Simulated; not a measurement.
# Au6Sn6Si2, a composed functional: a self-consistent calculation at fixed positions

Program: an electronic-structure code (development build), plane waves with its own PAW datasets. The cell is a known structure type with other elements put in, at an estimated volume. It was generated, and needn't be a real material.

## Input

Lengths are in Å, energies in eV and positions fractional. Keys for the starting density, mixing and convergence are left out.

```yaml
crystal:
  lattice:
    - [4.504846, 0.0, 0.0]
    - [0.0, 7.401482, 0.0]
    - [0.0, 0.0, 8.959149]
  atoms:
    - { symbol: Au, position: [0.25, 0.25, 0.07099] }
    - { symbol: Au, position: [0.75, 0.75, 0.92901] }
    - { symbol: Au, position: [0.25, 0.53952, 0.5809] }
    - { symbol: Au, position: [0.25, 0.96048, 0.5809] }
    - { symbol: Au, position: [0.75, 0.46048, 0.4191] }
    - { symbol: Au, position: [0.75, 0.03952, 0.4191] }
    - { symbol: Sn, position: [0.25, 0.25, 0.386] }
    - { symbol: Sn, position: [0.75, 0.75, 0.614] }
    - { symbol: Sn, position: [0.25, 0.5466, 0.87845] }
    - { symbol: Sn, position: [0.25, 0.9534, 0.87845] }
    - { symbol: Sn, position: [0.75, 0.4534, 0.12155] }
    - { symbol: Sn, position: [0.75, 0.0466, 0.12155] }
    - { symbol: Si, position: [0.25, 0.75, 0.2598] }
    - { symbol: Si, position: [0.75, 0.25, 0.7402] }
kpoints:
  mp_grid: { grid: [4, 3, 2], shift: [0.5, 0.5, 0.0] }
magnetization:
  spin_polarized: false
scf:
  occupations: { method: gaussian, width: 0.0172 }
  lower_state_search: "off"
hamiltonian:
  pseudopotentials: { kind: paw }
  xc: { exchange: { slater: 0.73, pbe: 0.27 }, correlation: vwn5 }
basis:
  ecutwfc: 420
```

## Result

- Free energy: -114649.4541 eV per cell, -8189.2467 eV per atom (its zero depends on the PAW datasets)
- Energy extrapolated to zero smearing: -114649.4526 eV per cell
- Valence electrons: 206
- k-points at the start of the run: 8
- Spin: not polarised

Electrons near each atom are the smooth valence density's integral over a sphere (radii in Å: Au 1.40, Sn 1.40, Si 1.40). The spheres may overlap, only waves up to 11 Å⁻¹ are summed, and the values aren't ionic charges.

| Atom | Electrons |
|---|---|
| Au 1 | 18.07 |
| Au 2 | 18.07 |
| Au 3 | 18.01 |
| Au 4 | 18.01 |
| Au 5 | 18.01 |
| Au 6 | 18.01 |
| Sn 7 | 12.40 |
| Sn 8 | 12.40 |
| Sn 9 | 12.36 |
| Sn 10 | 12.36 |
| Sn 11 | 12.36 |
| Sn 12 | 12.36 |
| Si 13 | 2.64 |
| Si 14 | 2.64 |

Long-wave Fourier components of the smooth valence density, as its integral over the cell times exp(-iG·r), in electrons:

| h k l | d, Å | Re | Im |
|---|---|---|---|
| 0 0 1 | 8.959 | -12.8 | 0.00 |
| 0 1 1 | 5.706 | -41.3 | 0.00 |
| 0 1 -1 | 5.706 | 41.3 | 0.00 |
| 0 0 2 | 4.480 | 51.2 | 0.00 |
| 1 0 1 | 4.025 | 26.5 | 0.00 |
| 1 0 -1 | 4.025 | -26.5 | 0.00 |
| 1 1 0 | 3.848 | -19.1 | 0.00 |
| 1 -1 0 | 3.848 | 19.1 | 0.00 |
| 0 1 2 | 3.832 | -2.46 | 0.00 |
| 0 1 -2 | 3.832 | 2.46 | 0.00 |
| 0 2 0 | 3.701 | 30.2 | 0.00 |
| 1 1 1 | 3.536 | -14.0 | 0.00 |
| 1 1 -1 | 3.536 | -14.0 | 0.00 |
| 1 -1 1 | 3.536 | 14.0 | 0.00 |

This state isn't known to be the ground state.
